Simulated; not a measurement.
# Pd3Ta, a composed functional: a self-consistent calculation at fixed positions

Program: an electronic-structure code (development build), plane waves with its own PAW datasets. The cell is strained, with displaced atoms. It was generated, and needn't be a real material.

## Input

Lengths are in Å, energies in eV and positions fractional. Keys for the starting density, mixing and convergence are left out.

```yaml
crystal:
  lattice:
    - [0.007532, 3.868926, 0.001014]
    - [3.878584, 0.007532, -0.004353]
    - [1.947533, 1.937187, -3.976056]
  atoms:
    - { symbol: Pd, position: [0.766057, 0.249153, 0.514035] }
    - { symbol: Pd, position: [0.230152, 0.783576, 0.511282] }
    - { symbol: Ta, position: [0.974205, 0.014107, 0.01131] }
    - { symbol: Pd, position: [0.515404, 0.495518, 0.96548] }
kpoints:
  mp_grid: { grid: [5, 5, 5], shift: [0.0, 0.5, 0.0] }
magnetization:
  spin_polarized: false
scf:
  occupations: { method: fermi_dirac, width: 0.0116 }
  lower_state_search: "off"
hamiltonian:
  pseudopotentials: { kind: paw }
  xc: { exchange: pbe, correlation: pbe }
basis:
  ecutwfc: 420
```

## Result

- Free energy: -30852.1473 eV per cell, -7713.0368 eV per atom (its zero depends on the PAW datasets)
- Energy extrapolated to zero smearing: -30852.1464 eV per cell
- Valence electrons: 67
- k-points at the start of the run: 63
- Spin: not polarised

Electrons near each atom are the smooth valence density's integral over a sphere (radii in Å: Pd 1.40, Ta 1.40). The spheres may overlap, only waves up to 11 Å⁻¹ are summed, and the values aren't ionic charges.

| Atom | Electrons |
|---|---|
| Pd 1 | 17.62 |
| Pd 2 | 17.61 |
| Ta 3 | 11.18 |
| Pd 4 | 17.64 |

Long-wave Fourier components of the smooth valence density, as the integral over the cell of the density times exp(-iG·r), in electrons:

| h k l | d, Å | Re | Im |
|---|---|---|---|
| 0 0 1 | 3.974 | -5.67 | 4.59 |
| 0 1 1 | 3.489 | -7.57 | -3.90 |
| 0 1 0 | 3.483 | -2.58 | -1.36 |
| 1 0 0 | 3.479 | -2.46 | 2.51 |
| 1 0 1 | 3.478 | -8.39 | -0.62 |
| 1 1 1 | 2.744 | -4.78 | 5.27 |
| 1 -1 0 | 2.734 | -4.57 | -2.30 |
| 1 1 2 | 2.260 | 29.3 | -1.49 |
| 1 1 0 | 2.257 | 30.3 | -1.85 |
| 1 -1 -1 | 2.255 | 28.9 | 1.72 |
| 1 -1 1 | 2.250 | 29.7 | 2.14 |
| 0 1 2 | 2.190 | -2.10 | -5.08 |
| 1 0 -1 | 2.187 | -5.73 | 3.36 |
| 1 0 2 | 2.186 | -1.71 | -2.97 |

This state isn't known to be the ground state.
